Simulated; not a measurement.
# Cl2Cr4O8, a composed functional: a self-consistent calculation at fixed positions

Program: an electronic-structure code (development build), plane waves with its own PAW datasets. The cell is a known structure type with other elements put in, at an estimated volume. It was generated, and needn't be a real material.

## Input

Lengths are in Å, energies in eV and positions fractional. Keys for the starting density, mixing and convergence are left out.

```yaml
crystal:
  lattice:
    - [0.0, 4.36499704, 4.36499704]
    - [4.36499704, 0.0, 4.36499704]
    - [4.36499704, 4.36499704, 0.0]
  atoms:
    - { symbol: Cl, position: [0.125, 0.125, 0.125] }
    - { symbol: Cl, position: [0.875, 0.875, 0.875] }
    - { symbol: Cr, position: [0.5, 0.5, 0.5] }
    - { symbol: Cr, position: [0.0, 0.5, 0.5] }
    - { symbol: Cr, position: [0.5, 0.5, 0.0] }
    - { symbol: Cr, position: [0.5, 0.0, 0.5] }
    - { symbol: O, position: [0.2615, 0.2615, 0.2615] }
    - { symbol: O, position: [0.2845, 0.7385, 0.7385] }
    - { symbol: O, position: [0.2615, 0.2615, 0.7155] }
    - { symbol: O, position: [0.7385, 0.2845, 0.7385] }
    - { symbol: O, position: [0.7155, 0.2615, 0.2615] }
    - { symbol: O, position: [0.7385, 0.7385, 0.7385] }
    - { symbol: O, position: [0.2615, 0.7155, 0.2615] }
    - { symbol: O, position: [0.7385, 0.7385, 0.2845] }
kpoints:
  mp_grid: { grid: [4, 4, 4], shift: [0.0, 0.0, 0.0] }
magnetization:
  spin_polarized: false
scf:
  occupations: { method: methfessel_paxton, width: 0.0156 }
  lower_state_search: "off"
hamiltonian:
  pseudopotentials: { kind: paw }
  xc: { exchange: b88, correlation: lda }
basis:
  ecutwfc: 420
```

## Result

- Free energy: -20440.0318 eV per cell, -1460.0023 eV per atom (its zero depends on the PAW datasets)
- Energy extrapolated to zero smearing: -20440.0315 eV per cell
- Valence electrons: 118
- k-points at the start of the run: 8
- Spin: not polarised

Electrons near each atom are the smooth valence density's integral over a sphere (radii in Å: Cl 1.28, Cr 1.40, O 0.95). The spheres may overlap, only waves up to 11 Å⁻¹ are summed, and the values aren't ionic charges.

| Atom | Electrons |
|---|---|
| Cl 1 | 6.18 |
| Cl 2 | 6.18 |
| Cr 3 | 13.47 |
| Cr 4 | 13.47 |
| Cr 5 | 13.47 |
| Cr 6 | 13.47 |
| O 7 | 5.61 |
| O 8 | 5.61 |
| O 9 | 5.61 |
| O 10 | 5.61 |
| O 11 | 5.61 |
| O 12 | 5.61 |
| O 13 | 5.61 |
| O 14 | 5.61 |

Long-wave Fourier components of the smooth valence density, as its integral over the cell times exp(-iG·r), in electrons:

| h k l | d, Å | Re | Im |
|---|---|---|---|
| 0 0 1 | 5.040 | -20.6 | 0.00 |
| 0 1 0 | 5.040 | -20.6 | 0.00 |
| 1 0 0 | 5.040 | -20.6 | 0.00 |
| 1 1 1 | 5.040 | 20.6 | 0.00 |
| 0 1 -1 | 3.087 | 7.82 | 0.00 |
| 1 0 -1 | 3.087 | 7.82 | 0.00 |
| 1 1 2 | 3.087 | -7.82 | 0.00 |
| 1 2 1 | 3.087 | -7.82 | 0.00 |
| 1 -1 0 | 3.087 | 7.82 | 0.00 |
| 2 1 1 | 3.087 | -7.82 | 0.00 |
| 1 1 -1 | 2.632 | 19.6 | 0.00 |
| 1 2 0 | 2.632 | -19.6 | 0.00 |
| 2 1 0 | 2.632 | -19.6 | 0.00 |
| 2 2 1 | 2.632 | -19.6 | 0.00 |

This state isn't known to be the ground state.
